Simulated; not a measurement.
# O6Ti2Ba2, PBE +U: a self-consistent calculation at fixed positions

Program: an electronic-structure code (development build), plane waves with its own PAW datasets. The cell matches entry 1542189 of the Crystallography Open Database, at 0.987 times its volume per atom.

## Input

Lengths are in Å, energies in eV and positions fractional. Keys for the starting density, mixing and convergence are left out.

```yaml
crystal:
  lattice:
    - [4.06454145, 0.0, 4.06454145]
    - [0.0, 4.06454145, 0.0]
    - [4.06454145, 0.0, -4.06454145]
  atoms:
    - { symbol: O, position: [0.25, 0.0, 0.75] }
    - { symbol: O, position: [0.75, 0.0, 0.25] }
    - { symbol: O, position: [0.25, 0.0, 0.25] }
    - { symbol: O, position: [0.75, 0.0, 0.75] }
    - { symbol: O, position: [0.0, 0.5, 0.0] }
    - { symbol: O, position: [0.5, 0.5, 0.5] }
    - { symbol: Ti, position: [0.0, 0.5, 0.5] }
    - { symbol: Ti, position: [0.5, 0.5, 0.0] }
    - { symbol: Ba, position: [0.0, 0.0, 0.0] }
    - { symbol: Ba, position: [0.5, 0.0, 0.5] }
kpoints:
  mp_grid: { grid: [3, 5, 3], shift: [0.0, 0.5, 0.0] }
magnetization:
  spin_polarized: true
scf:
  occupations: { method: methfessel_paxton, width: 0.0608 }
hamiltonian:
  pseudopotentials: { kind: paw }
  xc: pbe
  hubbard:
    projectors: all-electron-ortho-atomic
    sites: [{ species: Ti, l: d, u_eff: 4.12 }]
basis:
  ecutwfc: 420
```

## Result

- Free energy: -20282.9265 eV per cell, -2028.2927 eV per atom (its zero depends on the PAW datasets)
- Energy extrapolated to zero smearing: -20282.9264 eV per cell
- Valence electrons: 80
- k-points at the start of the run: 23 (the crystal's symmetry wasn't imposed)
- Spin: collinear
- Total spin moment of the cell: about 0.0 μB

Electrons near each atom are the smooth valence density's integral over a sphere (radii in Å: O 0.95, Ti 1.40, Ba 1.40). The spheres may overlap, only waves up to 11 Å⁻¹ are summed, and the values aren't ionic charges. The spin moments are the program's own, from other spheres that don't overlap.

| Atom | Electrons | Spin moment, μB |
|---|---|---|
| O 1 | 5.77 | 0.00 |
| O 2 | 5.77 | 0.00 |
| O 3 | 5.77 | 0.00 |
| O 4 | 5.77 | 0.00 |
| O 5 | 5.75 | 0.00 |
| O 6 | 5.75 | 0.00 |
| Ti 7 | 10.23 | -1.78 |
| Ti 8 | 10.23 | 1.78 |
| Ba 9 | 8.72 | 0.00 |
| Ba 10 | 8.72 | 0.00 |

Long-wave Fourier components of the smooth valence density, as its integral over the cell times exp(-iG·r), in electrons:

| h k l | d, Å | Re | Im |
|---|---|---|---|
| 0 1 0 | 4.064 | 4.08 | 0.00 |
| 1 0 1 | 4.064 | 4.00 | 0.00 |
| 1 0 -1 | 4.064 | 4.00 | 0.00 |
| 0 0 2 | 2.874 | 11.6 | 0.00 |
| 1 1 1 | 2.874 | 11.6 | 0.00 |
| 1 1 -1 | 2.874 | 11.6 | 0.00 |
| 1 -1 1 | 2.874 | 11.6 | 0.00 |
| 1 -1 -1 | 2.874 | 11.6 | 0.00 |
| 2 0 0 | 2.874 | 11.6 | 0.00 |
| 0 1 2 | 2.347 | -30.0 | 0.00 |
| 0 1 -2 | 2.347 | -30.0 | 0.00 |
| 2 1 0 | 2.347 | -30.0 | 0.00 |
| 2 -1 0 | 2.347 | -30.0 | 0.00 |
| 0 2 0 | 2.032 | 31.1 | 0.00 |

This state isn't known to be the ground state.
